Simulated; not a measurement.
# Ni2LaH2, LDA: a self-consistent calculation at fixed positions

Program: an electronic-structure code (development build), plane waves with its own PAW datasets. The cell is a known structure type with other elements put in, at an estimated volume. It was generated, and needn't be a real material.

## Input

Lengths are in Å, energies in eV and positions fractional. Keys for the starting density, mixing and convergence are left out.

```yaml
crystal:
  lattice:
    - [0.0, 3.83653159, 0.0]
    - [3.83653159, 0.0, 0.0]
    - [1.91826529, 1.91826529, -4.53408279]
  atoms:
    - { symbol: Ni, position: [0.75, 0.25, 0.5] }
    - { symbol: Ni, position: [0.25, 0.75, 0.5] }
    - { symbol: La, position: [0.0, 0.0, 0.0] }
    - { symbol: H, position: [0.375, 0.375, 0.25] }
    - { symbol: H, position: [0.625, 0.625, 0.75] }
kpoints:
  mp_grid: { grid: [5, 5, 4], shift: [0.0, 0.0, 0.5] }
magnetization:
  spin_polarized: true
  magnetic_field: 153.95
scf:
  occupations: { method: fermi_dirac }
hamiltonian:
  pseudopotentials: { kind: paw }
  xc: lda
basis:
  ecutwfc: 420
```

## Result

- Free energy: -17653.7622 eV per cell, -3530.7524 eV per atom (its zero depends on the PAW datasets)
- Energy extrapolated to zero smearing: -17653.7228 eV per cell
- Valence electrons: 49
- k-points at the start of the run: 30
- Spin: collinear, with every site's spin moment under 0.01 μB

Electrons near each atom are the smooth valence density's integral over a sphere (radii in Å: Ni 1.38, La 1.40, H 0.66). The spheres may overlap, only waves up to 11 Å⁻¹ are summed, and the values aren't ionic charges.

| Atom | Electrons |
|---|---|
| Ni 1 | 17.50 |
| Ni 2 | 17.50 |
| La 3 | 8.31 |
| H 4 | 0.50 |
| H 5 | 0.50 |

Long-wave Fourier components of the smooth valence density, as its integral over the cell times exp(-iG·r), in electrons:

| h k l | d, Å | Re | Im |
|---|---|---|---|
| 0 0 1 | 4.534 | -24.9 | 0.00 |
| 1 0 0 | 3.533 | 4.15 | 0.00 |
| 0 1 0 | 3.533 | 4.15 | 0.00 |
| 0 1 1 | 3.533 | 4.15 | 0.00 |
| 1 0 1 | 3.533 | 4.15 | 0.00 |
| 1 1 1 | 2.713 | -21.4 | 0.00 |
| 1 -1 0 | 2.713 | -21.4 | 0.00 |
| 0 1 2 | 2.374 | 3.09 | 0.00 |
| 0 1 -1 | 2.374 | 3.09 | 0.00 |
| 1 0 2 | 2.374 | 3.09 | 0.00 |
| 1 0 -1 | 2.374 | 3.09 | 0.00 |
| 1 1 0 | 2.328 | 25.8 | 0.00 |
| 1 -1 -1 | 2.328 | 25.8 | 0.00 |
| 1 1 2 | 2.328 | 25.8 | 0.00 |

This state isn't known to be the ground state.
